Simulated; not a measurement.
# AgNb3, PBEsol with spin-orbit coupling: a self-consistent calculation at fixed positions

Program: an electronic-structure code (development build), plane waves with its own PAW datasets. The cell is a known structure type with other elements put in, at an estimated volume. It was generated, and needn't be a real material.

## Input

Lengths are in Å, energies in eV and positions fractional. Keys for the starting density, mixing and convergence are left out.

```yaml
crystal:
  lattice:
    - [4.9748534, 0.0, 0.0]
    - [0.0, 4.9748534, 0.0]
    - [0.0, 0.0, 4.9748534]
  atoms:
    - { symbol: Ag, position: [0.0, 0.0, 0.0] }
    - { symbol: Nb, position: [0.5, 0.0, 0.5], spin: 1, spin_axis: [0.0, 0.0, 1.0] }
    - { symbol: Nb, position: [0.0, 0.5, 0.5], spin: -1, spin_axis: [0.0, 0.0, 1.0] }
    - { symbol: Nb, position: [0.5, 0.5, 0.0], spin: 1, spin_axis: [0.0, 0.0, 1.0] }
kpoints:
  mp_grid: { grid: [4, 4, 4], shift: [0.5, 0.5, 0.5] }
magnetization:
  noncollinear: true
  spin_orbit: true
scf:
  occupations: { method: fermi_dirac }
hamiltonian:
  pseudopotentials: { kind: paw_fr }
  xc: pbesol
basis:
  ecutwfc: 420
```

## Result

- Free energy: -21004.9426 eV per cell, -5251.2356 eV per atom (its zero depends on the PAW datasets)
- Energy extrapolated to zero smearing: -21004.7966 eV per cell
- Valence electrons: 58
- k-points at the start of the run: 8
- Spin: spinor wavefunctions
- Total spin moment of the cell: about (0.0, 0.0, 0.2) μB

Electrons near each atom are the smooth valence density's integral over a sphere (radii in Å: Ag 1.40, Nb 1.40). The spheres may overlap, only waves up to 11 Å⁻¹ are summed, and the values aren't ionic charges. The spin moments are the program's own, under a smooth weight round each atom that overlaps its neighbours', so an atom can show some of a neighbour's spin and they needn't add up to the total.

| Atom | Electrons | Spin moment (x, y, z), μB |
|---|---|---|
| Ag 1 | 17.80 | 0.00, 0.00, 0.00 |
| Nb 2 | 10.74 | 0.00, 0.00, 0.27 |
| Nb 3 | 10.75 | 0.00, 0.00, -0.41 |
| Nb 4 | 10.74 | 0.00, 0.00, 0.26 |

Long-wave Fourier components of the smooth valence density, as its integral over the cell times exp(-iG·r), in electrons:

| h k l | d, Å | Re | Im |
|---|---|---|---|
| 0 0 1 | 4.975 | 6.29 | 0.00 |
| 0 1 0 | 4.975 | 6.29 | 0.00 |
| 1 0 0 | 4.975 | 6.29 | 0.00 |
| 0 1 1 | 3.518 | 6.26 | 0.00 |
| 0 1 -1 | 3.518 | 6.26 | 0.00 |
| 1 0 1 | 3.518 | 6.26 | 0.00 |
| 1 0 -1 | 3.518 | 6.26 | 0.00 |
| 1 1 0 | 3.518 | 6.26 | 0.00 |
| 1 -1 0 | 3.518 | 6.26 | 0.00 |
| 1 1 1 | 2.872 | 31.1 | 0.00 |
| 1 1 -1 | 2.872 | 31.1 | 0.00 |
| 1 -1 1 | 2.872 | 31.1 | 0.00 |
| 1 -1 -1 | 2.872 | 31.1 | 0.00 |
| 0 0 2 | 2.487 | 26.6 | 0.00 |

This state isn't known to be the ground state.
